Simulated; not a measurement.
# Ba2Si2O6Mg, a composed functional: a self-consistent calculation at fixed positions

Program: an electronic-structure code (development build), plane waves with its own PAW datasets. The cell is a known structure type with other elements put in, at an estimated volume. It was generated, and needn't be a real material.

## Input

Lengths are in Å, energies in eV and positions fractional. Keys for the starting density, mixing and convergence are left out.

```yaml
crystal:
  lattice:
    - [2.771351, 4.800117, 0.0]
    - [-2.771351, 4.800117, 0.0]
    - [0.0, -3.200078, 5.71249]
  atoms:
    - { symbol: Ba, position: [0.22414, 0.22414, 0.67242] }
    - { symbol: Ba, position: [0.77586, 0.77586, 0.32758] }
    - { symbol: Si, position: [0.4099, 0.4099, 0.2297] }
    - { symbol: Si, position: [0.5901, 0.5901, 0.7703] }
    - { symbol: O, position: [0.2606, 0.7083, 0.2295] }
    - { symbol: O, position: [0.2606, 0.2606, 0.2295] }
    - { symbol: O, position: [0.7083, 0.2606, 0.2295] }
    - { symbol: O, position: [0.7394, 0.2917, 0.7705] }
    - { symbol: O, position: [0.2917, 0.7394, 0.7705] }
    - { symbol: O, position: [0.7394, 0.7394, 0.7705] }
    - { symbol: Mg, position: [0.0, 0.0, 0.0] }
kpoints:
  mp_grid: { grid: [4, 4, 3], shift: [0.0, 0.0, 0.0] }
magnetization:
  spin_polarized: false
scf:
  occupations: { method: fermi_dirac }
  lower_state_search: "off"
hamiltonian:
  pseudopotentials: { kind: paw }
  xc: { exchange: { slater: 0.63, rpbe: 0.37 }, correlation: pbesol }
basis:
  ecutwfc: 420
```

## Result

- Free energy: -18111.2269 eV per cell, -1646.4752 eV per atom (its zero depends on the PAW datasets)
- Energy extrapolated to zero smearing: -18111.1871 eV per cell
- Valence electrons: 74
- k-points at the start of the run: 17
- Spin: not polarised

Electrons near each atom are the smooth valence density's integral over a sphere (radii in Å: Ba 1.40, Si 1.40, O 0.95, Mg 1.40). The spheres may overlap, only waves up to 11 Å⁻¹ are summed, and the values aren't ionic charges.

| Atom | Electrons |
|---|---|
| Ba 1 | 7.41 |
| Ba 2 | 7.41 |
| Si 3 | 9.48 |
| Si 4 | 9.48 |
| O 5 | 5.93 |
| O 6 | 5.93 |
| O 7 | 5.93 |
| O 8 | 5.93 |
| O 9 | 5.93 |
| O 10 | 5.93 |
| Mg 11 | 9.16 |

Long-wave Fourier components of the smooth valence density, as its integral over the cell times exp(-iG·r), in electrons:

| h k l | d, Å | Re | Im |
|---|---|---|---|
| 0 0 1 | 5.713 | 7.11 | 0.00 |
| 1 1 -1 | 4.622 | 2.13 | 0.00 |
| 0 1 0 | 4.622 | 2.13 | 0.00 |
| 1 0 0 | 4.622 | 2.13 | 0.00 |
| 0 1 -1 | 4.188 | 9.55 | 0.00 |
| 1 0 -1 | 4.188 | 9.55 | 0.00 |
| 1 1 0 | 4.188 | 9.55 | 0.00 |
| 0 1 1 | 3.196 | 1.78 | 0.00 |
| 1 0 1 | 3.196 | 1.78 | 0.00 |
| 1 1 -2 | 3.196 | 1.78 | 0.00 |
| 0 0 2 | 2.856 | -23.6 | 0.00 |
| 0 1 -2 | 2.789 | 18.2 | 0.00 |
| 1 0 -2 | 2.789 | 18.2 | 0.00 |
| 1 1 1 | 2.789 | 18.2 | 0.00 |

This state isn't known to be the ground state.
